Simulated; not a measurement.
# Ca3V2O8N, a composed functional: a self-consistent calculation at fixed positions

Program: an electronic-structure code (development build), plane waves with its own PAW datasets. The cell is a crystal's, with a point defect. It was generated, and needn't be a real material.

## Input

Lengths are in Å, energies in eV and positions fractional. Keys for the starting density, mixing and convergence are left out.

```yaml
crystal:
  lattice:
    - [-0.092702, 5.443873, -0.010919]
    - [5.101401, -2.804451, -0.072118]
    - [-1.650256, 2.762437, -6.519844]
  atoms:
    - { symbol: Ca, position: [0.006624, 0.997542, 0.997543] }
    - { symbol: Ca, position: [0.801258, 0.20152, 0.602268] }
    - { symbol: Ca, position: [0.204048, 0.808775, 0.397444] }
    - { symbol: V, position: [0.597661, 0.406564, 0.215928] }
    - { symbol: V, position: [0.40904, 0.60306, 0.782301] }
    - { symbol: O, position: [0.72798, 0.758018, 0.290087] }
    - { symbol: O, position: [0.264378, 0.239345, 0.704036] }
    - { symbol: O, position: [0.674686, 0.305124, 0.952863] }
    - { symbol: O, position: [0.330506, 0.689272, 0.039868] }
    - { symbol: O, position: [0.779069, 0.737401, 0.698327] }
    - { symbol: O, position: [0.757787, 0.274638, 0.304498] }
    - { symbol: O, position: [0.215372, 0.275362, 0.30793] }
    - { symbol: O, position: [0.252313, 0.728889, 0.693118] }
    - { symbol: "N", position: [0.634413, 0.070986, 0.923324] }
kpoints:
  mp_grid: { grid: [4, 4, 3], shift: [0.0, 0.0, 0.0] }
magnetization:
  spin_polarized: false
scf:
  occupations: { method: fermi_dirac }
  lower_state_search: "off"
hamiltonian:
  pseudopotentials: { kind: paw }
  xc: { exchange: r2scan, correlation: pbe }
total_charge: -1
basis:
  ecutwfc: 500
```

## Result

- Free energy: -16235.2815 eV per cell, -1159.6630 eV per atom (its zero depends on the PAW datasets)
- Energy extrapolated to zero smearing: -16235.2720 eV per cell
- Valence electrons: 110
- k-points at the start of the run: 26
- Spin: not polarised

Electrons near each atom are the smooth valence density's integral over a sphere (radii in Å: Ca 1.40, V 1.40, O 0.95, N 1.02). The spheres may overlap, only waves up to 11 Å⁻¹ are summed, and the values aren't ionic charges.

| Atom | Electrons |
|---|---|
| Ca 1 | 8.39 |
| Ca 2 | 8.46 |
| Ca 3 | 8.36 |
| V 4 | 14.45 |
| V 5 | 14.67 |
| O 6 | 5.76 |
| O 7 | 5.73 |
| O 8 | 6.31 |
| O 9 | 5.78 |
| O 10 | 5.79 |
| O 11 | 5.73 |
| O 12 | 5.76 |
| O 13 | 5.76 |
| N 14 | 5.73 |

Long-wave Fourier components of the smooth valence density, as its integral over the cell times exp(-iG·r), in electrons:

| h k l | d, Å | Re | Im |
|---|---|---|---|
| 0 0 1 | 6.538 | 3.89 | 2.52 |
| 0 1 0 | 4.925 | -6.67 | -1.34 |
| 1 -1 1 | 4.707 | -13.7 | -0.64 |
| 1 0 0 | 4.576 | -12.0 | 3.19 |
| 0 1 -1 | 4.441 | 10.2 | -3.43 |
| 1 -1 0 | 4.370 | 2.07 | 2.55 |
| 1 0 1 | 4.286 | 1.85 | 1.45 |
| 0 1 1 | 3.568 | -8.46 | 1.71 |
| 1 -1 2 | 3.436 | -16.9 | -2.80 |
| 1 0 -1 | 3.374 | -15.4 | 3.99 |
| 0 0 2 | 3.269 | -19.5 | 3.09 |
| 1 -1 -1 | 3.066 | 18.3 | 2.59 |
| 0 1 -2 | 3.057 | 21.0 | -4.22 |
| 1 0 2 | 3.044 | 16.5 | -1.34 |

This state isn't known to be the ground state.
